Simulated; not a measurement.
# CdTi3N, a composed functional: a self-consistent calculation at fixed positions

Program: an electronic-structure code (development build), plane waves with its own PAW datasets. The cell is a known structure type with other elements put in, at an estimated volume. It was generated, and needn't be a real material.

## Input

Lengths are in Å, energies in eV and positions fractional. Keys for the starting density, mixing and convergence are left out.

```yaml
crystal:
  lattice:
    - [4.02827265, 0.0, 0.0]
    - [0.0, 4.02827265, 0.0]
    - [0.0, 0.0, 4.02827265]
  atoms:
    - { symbol: Cd, position: [0.0, 0.0, 0.0] }
    - { symbol: Ti, position: [0.0, 0.5, 0.5], spin: 1.0 }
    - { symbol: Ti, position: [0.5, 0.0, 0.5], spin: -1.0 }
    - { symbol: Ti, position: [0.5, 0.5, 0.0], spin: 1.0 }
    - { symbol: "N", position: [0.5, 0.5, 0.5] }
kpoints:
  mp_grid: { grid: [5, 5, 5], shift: [0, 0, 0] }
magnetization:
  spin_polarized: true
scf:
  occupations: { method: fermi_dirac }
hamiltonian:
  pseudopotentials: { kind: paw }
  xc: { exchange: pbe, correlation: pbe, exx: { coeff: 0.288 } }
basis:
  ecutwfc: 420
```

## Result

- Free energy: -16143.1701 eV per cell, -3228.6340 eV per atom (its zero depends on the PAW datasets)
- Energy extrapolated to zero smearing: -16143.1659 eV per cell
- Valence electrons: 61
- k-points at the start of the run: 18
- Spin: collinear
- Total spin moment of the cell: about 1.3 μB

Electrons near each atom are the smooth valence density's integral over a sphere (radii in Å: Cd 1.40, Ti 1.40, N 1.02). The spheres may overlap, only waves up to 11 Å⁻¹ are summed, and the values aren't ionic charges. The spin moments are the program's own, from other spheres that don't overlap.

| Atom | Electrons | Spin moment, μB |
|---|---|---|
| Cd 1 | 19.26 | -0.02 |
| Ti 2 | 11.43 | 0.27 |
| Ti 3 | 11.42 | 0.25 |
| Ti 4 | 11.43 | 0.27 |
| N 5 | 5.27 | -0.05 |

Long-wave Fourier components of the smooth valence density, as its integral over the cell times exp(-iG·r), in electrons:

| h k l | d, Å | Re | Im |
|---|---|---|---|
| 0 0 1 | 4.028 | 2.97 | 0.00 |
| 0 1 0 | 4.028 | 2.97 | 0.00 |
| 1 0 0 | 4.028 | 2.97 | 0.00 |
| 0 1 1 | 2.848 | 9.30 | 0.00 |
| 0 1 -1 | 2.848 | 9.30 | 0.00 |
| 1 0 1 | 2.848 | 9.30 | 0.00 |
| 1 0 -1 | 2.848 | 9.30 | 0.00 |
| 1 1 0 | 2.848 | 9.30 | 0.00 |
| 1 -1 0 | 2.848 | 9.30 | 0.00 |
| 1 1 1 | 2.326 | 25.3 | 0.00 |
| 1 1 -1 | 2.326 | 25.3 | 0.00 |
| 1 -1 1 | 2.326 | 25.3 | 0.00 |
| 1 -1 -1 | 2.326 | 25.3 | 0.00 |
| 0 0 2 | 2.014 | 25.9 | 0.00 |

This state isn't known to be the ground state.
